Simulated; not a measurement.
# RhO2Ag2, BLYP: a self-consistent calculation at fixed positions

Program: an electronic-structure code (development build), plane waves with its own PAW datasets. The cell is a known structure type with other elements put in, then strained and with its atoms displaced. It was generated, and needn't be a real material.

## Input

Lengths are in Å, energies in eV and positions fractional. Keys for the starting density, mixing and convergence are left out.

```yaml
crystal:
  lattice:
    - [0.001548, 3.007989, 0.028366]
    - [4.520381, 0.002345, 0.036195]
    - [2.221642, 1.458499, -4.606093]
  atoms:
    - { symbol: Rh, position: [0.023265, 0.016866, 0.004261] }
    - { symbol: O, position: [0.348592, 0.869468, 0.282987] }
    - { symbol: O, position: [0.633798, 0.16327, 0.711323] }
    - { symbol: Ag, position: [0.39894, 0.357352, 0.280774] }
    - { symbol: Ag, position: [0.62791, 0.645457, 0.706812] }
kpoints:
  mp_grid: { grid: [6, 5, 4], shift: [0.5, 0.0, 0.5] }
magnetization:
  spin_polarized: true
  magnetic_field: 131.6
scf:
  occupations: { method: gaussian, width: 0.0179 }
hamiltonian:
  pseudopotentials: { kind: paw }
  xc: blyp
basis:
  ecutwfc: 420
```

## Result

- Free energy: -22762.7599 eV per cell, -4552.5520 eV per atom (its zero depends on the PAW datasets)
- Energy extrapolated to zero smearing: -22762.7597 eV per cell
- Valence electrons: 67
- k-points at the start of the run: 60
- Spin: collinear
- Total spin moment of the cell: about 0.7 μB

Electrons near each atom are the smooth valence density's integral over a sphere (radii in Å: Rh 1.40, O 0.95, Ag 1.40). The spheres may overlap, only waves up to 11 Å⁻¹ are summed, and the values aren't ionic charges. The spin moments are the program's own, from other spheres that don't overlap.

| Atom | Electrons | Spin moment, μB |
|---|---|---|
| Rh 1 | 16.71 | 0.33 |
| O 2 | 5.71 | 0.11 |
| O 3 | 5.67 | 0.10 |
| Ag 4 | 18.10 | 0.04 |
| Ag 5 | 18.10 | 0.03 |

Long-wave Fourier components of the smooth valence density, as its integral over the cell times exp(-iG·r), in electrons:

| h k l | d, Å | Re | Im |
|---|---|---|---|
| 0 0 1 | 4.637 | 4.18 | -0.68 |
| 0 1 0 | 4.090 | 0.40 | -1.85 |
| 0 1 1 | 4.037 | 0.59 | -2.81 |
| 1 0 0 | 2.877 | -13.5 | -0.24 |
| 1 0 1 | 2.845 | -6.55 | -1.63 |
| 0 1 -1 | 2.571 | 22.2 | -0.83 |
| 0 1 2 | 2.532 | 21.9 | 0.39 |
| 1 1 1 | 2.505 | 22.3 | -3.42 |
| 1 -1 0 | 2.503 | 22.7 | -3.19 |
| 0 0 2 | 2.319 | -16.1 | -2.09 |
| 0 2 1 | 2.260 | 34.2 | -2.71 |
| 1 1 0 | 2.228 | 8.31 | -1.95 |
| 1 -1 -1 | 2.209 | 8.26 | 0.19 |
| 1 -1 1 | 2.196 | 1.71 | 0.08 |

This state isn't known to be the ground state.
